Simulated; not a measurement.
# B3LiGd4N6, r2SCAN: a self-consistent calculation at fixed positions

Program: an electronic-structure code (development build), plane waves with its own PAW datasets. The cell is a known structure type with other elements put in, at an estimated volume. It was generated, and needn't be a real material.

## Input

Lengths are in Å, energies in eV and positions fractional. Keys for the starting density, mixing and convergence are left out.

```yaml
crystal:
  lattice:
    - [-3.66365499, 3.66365499, 3.66365499]
    - [3.66365499, -3.66365499, 3.66365499]
    - [3.66365499, 3.66365499, -3.66365499]
  atoms:
    - { symbol: B, position: [0.0, 0.5, 0.5] }
    - { symbol: B, position: [0.5, 0.0, 0.5] }
    - { symbol: B, position: [0.5, 0.5, 0.0] }
    - { symbol: Li, position: [0.0, 0.0, 0.0] }
    - { symbol: Gd, position: [0.5, 0.5, 0.5] }
    - { symbol: Gd, position: [0.5, 0.0, 0.0] }
    - { symbol: Gd, position: [0.0, 0.0, 0.5] }
    - { symbol: Gd, position: [0.0, 0.5, 0.0] }
    - { symbol: "N", position: [0.0, 0.313, 0.313] }
    - { symbol: "N", position: [0.313, 0.0, 0.313] }
    - { symbol: "N", position: [0.0, 0.687, 0.687] }
    - { symbol: "N", position: [0.687, 0.0, 0.687] }
    - { symbol: "N", position: [0.313, 0.313, 0.0] }
    - { symbol: "N", position: [0.687, 0.687, 0.0] }
kpoints:
  mp_grid: { grid: [4, 4, 4], shift: [0.0, 0.0, 0.0] }
magnetization:
  spin_polarized: false
scf:
  occupations: { method: fermi_dirac }
  lower_state_search: standard
hamiltonian:
  pseudopotentials: { kind: paw }
  xc: r2scan
basis:
  ecutwfc: 500
```

## Result

- Free energy: -40354.8983 eV per cell, -2882.4927 eV per atom (its zero depends on the PAW datasets)
- Energy extrapolated to zero smearing: -40354.7725 eV per cell
- Valence electrons: 114
- k-points at the start of the run: 36 (the crystal's symmetry wasn't imposed)
- Spin: not polarised

Electrons near each atom are the smooth valence density's integral over a sphere (radii in Å: B 1.15, Li 1.40, Gd 1.40, N 1.02). The spheres may overlap, only waves up to 11 Å⁻¹ are summed, and the values aren't ionic charges.

| Atom | Electrons |
|---|---|
| B 1 | 4.23 |
| B 2 | 4.23 |
| B 3 | 4.23 |
| Li 4 | 2.95 |
| Gd 5 | 15.87 |
| Gd 6 | 15.87 |
| Gd 7 | 15.87 |
| Gd 8 | 15.86 |
| N 9 | 5.09 |
| N 10 | 5.09 |
| N 11 | 5.09 |
| N 12 | 5.09 |
| N 13 | 5.09 |
| N 14 | 5.09 |

Long-wave Fourier components of the smooth valence density, as its integral over the cell times exp(-iG·r), in electrons:

| h k l | d, Å | Re | Im |
|---|---|---|---|
| 1 0 0 | 5.181 | 2.36 | 0.00 |
| 0 0 1 | 5.181 | 2.36 | 0.00 |
| 0 1 0 | 5.181 | 2.35 | 0.00 |
| 0 1 -1 | 5.181 | 2.35 | 0.00 |
| 1 0 -1 | 5.181 | 2.36 | 0.00 |
| 1 -1 0 | 5.181 | 2.35 | 0.00 |
| 1 1 -1 | 3.664 | -31.7 | 0.00 |
| 1 -1 1 | 3.664 | -31.7 | 0.00 |
| 1 -1 -1 | 3.664 | -31.7 | 0.00 |
| 1 1 0 | 2.991 | -9.86 | 0.00 |
| 0 1 -2 | 2.991 | -9.86 | 0.00 |
| 0 2 -1 | 2.991 | -9.87 | 0.00 |
| 1 0 1 | 2.991 | -9.87 | 0.00 |
| 1 1 -2 | 2.991 | -9.83 | 0.00 |

This state isn't known to be the ground state.
